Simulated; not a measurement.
# Li4Co2Sn2S8, PBE: a self-consistent calculation at fixed positions

Program: an electronic-structure code (development build), plane waves with its own PAW datasets. The cell is a slab in vacuum. It was generated, and needn't be a real material.

## Input

Lengths are in Å, energies in eV and positions fractional. Keys for the starting density, mixing and convergence are left out.

```yaml
crystal:
  lattice:
    - [9.25417, 0.0, 0.0]
    - [4.736063, 9.076158, 0.0]
    - [0.0, 0.0, 20.6702686]
  atoms:
    - { symbol: Li, position: [0.229769, 0.502935, 0.44111666] }
    - { symbol: Li, position: [0.049711, 0.081714, 0.49802691] }
    - { symbol: Li, position: [0.007747, 0.450982, 0.58559582] }
    - { symbol: Li, position: [0.478738, 0.766522, 0.45982731] }
    - { symbol: Co, position: [0.607274, 0.410951, 0.5417232] }
    - { symbol: Co, position: [0.85167, 0.809696, 0.4926506] }
    - { symbol: Sn, position: [0.402722, 0.137093, 0.53219336] }
    - { symbol: Sn, position: [0.213548, 0.712272, 0.58878135] }
    - { symbol: S, position: [0.486292, 0.300447, 0.47909797] }
    - { symbol: S, position: [0.71284, 0.729214, 0.41121865] }
    - { symbol: S, position: [0.282517, 0.055014, 0.45802386] }
    - { symbol: S, position: [0.066122, 0.63041, 0.51895873] }
    - { symbol: S, position: [0.884271, 0.003187, 0.42915223] }
    - { symbol: S, position: [0.481801, 0.648809, 0.56140003] }
    - { symbol: S, position: [0.653667, 0.939955, 0.57846593] }
    - { symbol: S, position: [0.871069, 0.358138, 0.51697834] }
kpoints:
  mp_grid: { grid: [3, 2, 1], shift: [0.0, 0.0, 0.0] }
magnetization:
  spin_polarized: false
scf:
  occupations: { method: gaussian, width: 0.0348 }
  lower_state_search: "off"
hamiltonian:
  pseudopotentials: { kind: paw }
  xc: pbe
efield:
  axis: 3
  dipole_correction: true
  amplitude: 0.084
basis:
  ecutwfc: 420
```

## Result

- Free energy: -30336.0294 eV per cell, -1896.0018 eV per atom (its zero depends on the PAW datasets)
- Energy extrapolated to zero smearing: -30336.0195 eV per cell
- Valence electrons: 122
- k-points at the start of the run: 4
- Spin: not polarised

Electrons near each atom are the smooth valence density's integral over a sphere (radii in Å: Li 1.40, Co 1.39, Sn 1.40, S 1.32). The spheres may overlap, only waves up to 11 Å⁻¹ are summed, and the values aren't ionic charges.

| Atom | Electrons |
|---|---|
| Li 1 | 2.70 |
| Li 2 | 2.80 |
| Li 3 | 2.48 |
| Li 4 | 2.75 |
| Co 5 | 16.43 |
| Co 6 | 16.48 |
| Sn 7 | 12.37 |
| Sn 8 | 12.29 |
| S 9 | 5.28 |
| S 10 | 5.03 |
| S 11 | 5.36 |
| S 12 | 5.60 |
| S 13 | 4.98 |
| S 14 | 5.39 |
| S 15 | 5.15 |
| S 16 | 5.16 |

Long-wave Fourier components of the smooth valence density, as its integral over the cell times exp(-iG·r), in electrons:

| h k l | d, Å | Re | Im |
|---|---|---|---|
| 0 0 1 | 20.670 | -114 | 11.5 |
| 0 0 2 | 10.335 | 91.6 | -20.1 |
| 0 1 0 | 9.076 | -1.76 | 14.3 |
| 0 1 1 | 8.310 | -0.09 | -18.3 |
| 0 1 -1 | 8.310 | 3.27 | -4.55 |
| 1 1 0 | 8.284 | 1.12 | 18.9 |
| 1 0 0 | 8.204 | -11.2 | 8.66 |
| 1 1 1 | 7.690 | -2.21 | -10.3 |
| 1 1 -1 | 7.690 | 1.72 | -25.4 |
| 1 0 1 | 7.626 | 16.4 | -14.1 |
| 1 0 -1 | 7.626 | 4.66 | -3.78 |
| 0 0 3 | 6.890 | -62.8 | 24.1 |
| 0 1 2 | 6.820 | 0.83 | 16.7 |
| 0 1 -2 | 6.820 | -2.89 | -8.16 |

This state isn't known to be the ground state.
